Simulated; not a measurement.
# Au4Lu4, PBE: a self-consistent calculation at fixed positions

Program: an electronic-structure code (development build), plane waves with its own PAW datasets. The cell is a slab in vacuum. It was generated, and needn't be a real material.

## Input

Lengths are in Å, energies in eV and positions fractional. Keys for the starting density, mixing and convergence are left out.

```yaml
crystal:
  lattice:
    - [3.413115, 0.0, 0.0]
    - [0.039028, -3.412618, 0.0]
    - [0.0, 0.0, 21.954338]
  atoms:
    - { symbol: Au, position: [0.01617, 0.014958, 0.115111] }
    - { symbol: Au, position: [0.039291, 0.046141, 0.27166] }
    - { symbol: Au, position: [0.042166, 0.065835, 0.422992] }
    - { symbol: Au, position: [0.012308, 0.084829, 0.58484] }
    - { symbol: Lu, position: [0.502098, 0.478868, 0.036698] }
    - { symbol: Lu, position: [0.519289, 0.53247, 0.19552] }
    - { symbol: Lu, position: [0.515109, 0.537856, 0.351412] }
    - { symbol: Lu, position: [0.544127, 0.564224, 0.50289] }
kpoints:
  mp_grid: { grid: [5, 5, 1], shift: [0.0, 0.0, 0.0] }
magnetization:
  spin_polarized: false
scf:
  occupations: { method: fermi_dirac }
  lower_state_search: "off"
hamiltonian:
  pseudopotentials: { kind: paw }
  xc: pbe
basis:
  ecutwfc: 420
```

## Result

- Free energy: -111531.4026 eV per cell, -13941.4253 eV per atom (its zero depends on the PAW datasets)
- Energy extrapolated to zero smearing: -111531.3202 eV per cell
- Valence electrons: 176
- k-points at the start of the run: 13
- Spin: not polarised

Electrons near each atom are the smooth valence density's integral over a sphere (radii in Å: Au 1.40, Lu 1.40). The spheres may overlap, only waves up to 11 Å⁻¹ are summed, and the values aren't ionic charges.

| Atom | Electrons |
|---|---|
| Au 1 | 17.99 |
| Au 2 | 18.01 |
| Au 3 | 18.06 |
| Au 4 | 17.75 |
| Lu 5 | 22.81 |
| Lu 6 | 22.96 |
| Lu 7 | 23.02 |
| Lu 8 | 22.90 |

Long-wave Fourier components of the smooth valence density, as its integral over the cell times exp(-iG·r), in electrons:

| h k l | d, Å | Re | Im |
|---|---|---|---|
| 0 0 1 | 21.954 | -28.4 | -78.7 |
| 0 0 2 | 10.977 | 23.7 | -18.0 |
| 0 0 3 | 7.318 | -7.80 | -7.58 |
| 0 0 4 | 5.489 | 4.80 | -20.9 |
| 0 0 5 | 4.391 | 10.7 | -1.47 |
| 0 0 6 | 3.659 | 4.78 | -23.1 |
| 1 0 0 | 3.413 | -21.5 | 0.32 |
| 0 1 0 | 3.413 | -22.4 | -3.93 |
| 1 0 1 | 3.372 | -11.1 | 13.7 |
| 1 0 -1 | 3.372 | -7.83 | -17.2 |
| 0 1 1 | 3.372 | -5.44 | 13.4 |
| 0 1 -1 | 3.372 | -10.9 | -15.4 |
| 1 0 2 | 3.259 | -9.87 | -3.87 |
| 1 0 -2 | 3.259 | -12.8 | 10.7 |

This state isn't known to be the ground state.
